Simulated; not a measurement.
# F6KO2, HSE06: a self-consistent calculation at fixed positions

Program: an electronic-structure code (development build), plane waves with its own PAW datasets. The cell is a known structure type with other elements put in, at an estimated volume. It was generated, and needn't be a real material.

## Input

Lengths are in Å, energies in eV and positions fractional. Keys for the starting density, mixing and convergence are left out.

```yaml
crystal:
  lattice:
    - [5.208463, 0.0, 0.0]
    - [-1.100174, 5.134038, 0.0]
    - [-0.058397, -1.073652, 5.175014]
  atoms:
    - { symbol: F, position: [0.306, 0.951, 0.202] }
    - { symbol: F, position: [0.694, 0.049, 0.798] }
    - { symbol: K, position: [0.0, 0.0, 0.0] }
    - { symbol: F, position: [0.227, 0.318, 0.909] }
    - { symbol: F, position: [0.773, 0.682, 0.091] }
    - { symbol: O, position: [0.459, 0.569, 0.448] }
    - { symbol: O, position: [0.541, 0.431, 0.552] }
    - { symbol: F, position: [0.083, 0.764, 0.679] }
    - { symbol: F, position: [0.917, 0.236, 0.321] }
kpoints:
  mp_grid: { grid: [2, 2, 2], shift: [0, 0, 0] }
magnetization:
  spin_polarized: false
scf:
  occupations: { method: fermi_dirac }
hamiltonian:
  pseudopotentials: { kind: paw }
  xc: hse06
basis:
  ecutwfc: 420
```

## Result

The hybrid ran on the mesh above. Its free energy and density were then corrected to a 4×4×4 mesh, by adding the change that a PBE run showed between the two meshes.

- Free energy: -7492.7102 eV per cell, -832.5234 eV per atom (its zero depends on the PAW datasets)
- Valence electrons: 63
- k-points at the start of the run: 8
- Spin: not polarised

Electrons near each atom are the smooth valence density's integral over a sphere (radii in Å: F 0.96, K 1.40, O 0.95). The spheres may overlap, only waves up to 11 Å⁻¹ are summed, and the values aren't ionic charges.

| Atom | Electrons |
|---|---|
| F 1 | 6.50 |
| F 2 | 6.50 |
| K 3 | 8.90 |
| F 4 | 6.50 |
| F 5 | 6.50 |
| O 6 | 5.94 |
| O 7 | 5.94 |
| F 8 | 6.51 |
| F 9 | 6.51 |

Long-wave Fourier components of the smooth valence density, as its integral over the cell times exp(-iG·r), in electrons:

| h k l | d, Å | Re | Im |
|---|---|---|---|
| 0 0 1 | 5.175 | 6.56 | 0.00 |
| 1 0 0 | 5.085 | 5.83 | 0.00 |
| 0 1 0 | 5.027 | 5.85 | 0.00 |
| 0 1 -1 | 4.039 | 13.0 | 0.00 |
| 1 -1 0 | 4.037 | 10.9 | 0.00 |
| 1 0 -1 | 3.730 | 9.45 | 0.00 |
| 1 0 1 | 3.532 | 9.81 | 0.00 |
| 1 -1 1 | 3.386 | 6.36 | 0.00 |
| 0 1 1 | 3.288 | 11.2 | 0.00 |
| 1 1 0 | 3.242 | 8.77 | 0.00 |
| 1 -1 -1 | 3.013 | 7.41 | 0.00 |
| 1 1 -1 | 2.978 | 6.07 | 0.00 |
| 0 0 2 | 2.587 | -0.30 | 0.00 |
| 1 1 1 | 2.563 | -31.6 | 0.00 |

This state isn't known to be the ground state.
